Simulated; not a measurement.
# Cd3Nb, HSE06: a self-consistent calculation at fixed positions

Program: an electronic-structure code (development build), plane waves with its own PAW datasets. The cell is strained, with displaced atoms. It was generated, and needn't be a real material.

## Input

Lengths are in Å, energies in eV and positions fractional. Keys for the starting density, mixing and convergence are left out.

```yaml
crystal:
  lattice:
    - [4.2103, -0.042196, 0.063373]
    - [-0.042196, 4.161788, -0.003856]
    - [0.063373, -0.003856, 4.152637]
  atoms:
    - { symbol: Cd, position: [0.000855, 0.497848, 0.495922] }
    - { symbol: Cd, position: [0.501137, 0.992092, 0.51607] }
    - { symbol: Cd, position: [0.501064, 0.488214, 0.977551] }
    - { symbol: Nb, position: [0.003767, 0.000422, 0.015134] }
kpoints:
  mp_grid: { grid: [3, 3, 3], shift: [0, 0, 0] }
magnetization:
  spin_polarized: false
scf:
  occupations: { method: gaussian, width: 0.0527 }
hamiltonian:
  pseudopotentials: { kind: paw }
  xc: hse06
basis:
  ecutwfc: 420
```

## Result

The hybrid ran on the mesh above. Its free energy and density were then corrected to a 4×4×4 mesh, by adding the change that a PBE run showed between the two meshes.

- Free energy: -29327.8090 eV per cell, -7331.9522 eV per atom (its zero depends on the PAW datasets)
- Valence electrons: 73
- k-points at the start of the run: 14
- Spin: not polarised

Electrons near each atom are the smooth valence density's integral over a sphere (radii in Å: Cd 1.40, Nb 1.40). The spheres may overlap, only waves up to 11 Å⁻¹ are summed, and the values aren't ionic charges.

| Atom | Electrons |
|---|---|
| Cd 1 | 19.02 |
| Cd 2 | 19.02 |
| Cd 3 | 19.01 |
| Nb 4 | 11.20 |

Long-wave Fourier components of the smooth valence density, as its integral over the cell times exp(-iG·r), in electrons:

| h k l | d, Å | Re | Im |
|---|---|---|---|
| 1 0 0 | 4.208 | -6.96 | -0.08 |
| 0 1 0 | 4.161 | -6.94 | -0.63 |
| 0 0 1 | 4.151 | -7.08 | 2.59 |
| 1 0 1 | 3.001 | -6.82 | -4.33 |
| 1 -1 0 | 2.989 | -6.85 | -0.20 |
| 0 1 -1 | 2.941 | -6.66 | -0.67 |
| 0 1 1 | 2.937 | -6.50 | -2.27 |
| 1 1 0 | 2.930 | -6.81 | 0.04 |
| 1 0 -1 | 2.912 | -6.71 | 4.05 |
| 1 -1 1 | 2.452 | 39.3 | -1.62 |
| 1 1 1 | 2.417 | 38.7 | 1.46 |
| 1 -1 -1 | 2.400 | 38.4 | -2.12 |
| 1 1 -1 | 2.371 | 38.0 | 0.91 |
| 2 0 0 | 2.104 | 33.4 | -0.57 |

This state isn't known to be the ground state.
